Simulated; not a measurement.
# P12, r2SCAN: a self-consistent calculation at fixed positions

Program: an electronic-structure code (development build), plane waves with its own PAW datasets. The cell is a slab in vacuum. It was generated, and needn't be a real material.

## Input

Lengths are in Å, energies in eV and positions fractional. Keys for the starting density, mixing and convergence are left out.

```yaml
crystal:
  lattice:
    - [4.132208, 0.0, 0.0]
    - [-0.011483, -3.216001, 0.0]
    - [0.0, 0.0, 30.62711341]
  atoms:
    - { symbol: P, position: [0.897853, 0.985034, 0.27753187] }
    - { symbol: P, position: [0.908827, 0.469072, 0.45008527] }
    - { symbol: P, position: [0.904007, 0.990388, 0.61772183] }
    - { symbol: P, position: [0.592519, 0.517906, 0.28043799] }
    - { symbol: P, position: [0.585313, 0.01432, 0.45243166] }
    - { symbol: P, position: [0.567595, 0.51776, 0.61773766] }
    - { symbol: P, position: [0.083962, 0.460289, 0.38017583] }
    - { symbol: P, position: [0.046647, 0.993484, 0.55295413] }
    - { symbol: P, position: [0.060182, 0.482993, 0.71938209] }
    - { symbol: P, position: [0.372038, 0.985687, 0.38180006] }
    - { symbol: P, position: [0.377886, 0.503648, 0.55080264] }
    - { symbol: P, position: [0.386632, 0.981256, 0.72246813] }
kpoints:
  mp_grid: { grid: [4, 6, 1], shift: [0.0, 0.0, 0.0] }
magnetization:
  spin_polarized: false
scf:
  occupations: { method: gaussian, width: 0.0312 }
  lower_state_search: "off"
hamiltonian:
  pseudopotentials: { kind: paw }
  xc: r2scan
efield:
  axis: 3
  dipole_correction: true
basis:
  ecutwfc: 500
```

## Result

- Free energy: -9105.9396 eV per cell, -758.8283 eV per atom (its zero depends on the PAW datasets)
- Energy extrapolated to zero smearing: -9105.9395 eV per cell
- Valence electrons: 60
- k-points at the start of the run: 14
- Spin: not polarised

Electrons near each atom are the smooth valence density's integral over a sphere (radii in Å: P 1.39). The spheres may overlap, only waves up to 11 Å⁻¹ are summed, and the values aren't ionic charges.

| Atom | Electrons |
|---|---|
| P 1 | 4.85 |
| P 2 | 5.05 |
| P 3 | 5.16 |
| P 4 | 4.85 |
| P 5 | 4.99 |
| P 6 | 5.02 |
| P 7 | 5.24 |
| P 8 | 5.19 |
| P 9 | 4.70 |
| P 10 | 5.20 |
| P 11 | 5.05 |
| P 12 | 4.70 |

Long-wave Fourier components of the smooth valence density, as its integral over the cell times exp(-iG·r), in electrons:

| h k l | d, Å | Re | Im |
|---|---|---|---|
| 0 0 1 | 30.627 | -36.9 | 0.13 |
| 0 0 2 | 15.314 | -0.90 | -0.30 |
| 0 0 3 | 10.209 | 10.0 | 0.45 |
| 0 0 4 | 7.657 | 1.12 | -0.45 |
| 0 0 5 | 6.125 | 0.74 | 0.23 |
| 0 0 6 | 5.104 | -14.0 | 0.16 |
| 0 0 7 | 4.375 | 13.0 | -0.59 |
| 1 0 0 | 4.132 | 1.24 | -0.16 |
| 1 0 1 | 4.095 | 2.91 | 0.52 |
| 1 0 -1 | 4.095 | -4.48 | -0.07 |
| 1 0 2 | 3.990 | 0.56 | -0.19 |
| 1 0 -2 | 3.990 | -0.53 | -0.02 |
| 1 0 3 | 3.830 | -4.88 | -0.75 |
| 1 0 -3 | 3.830 | 5.32 | -0.19 |

This state isn't known to be the ground state.
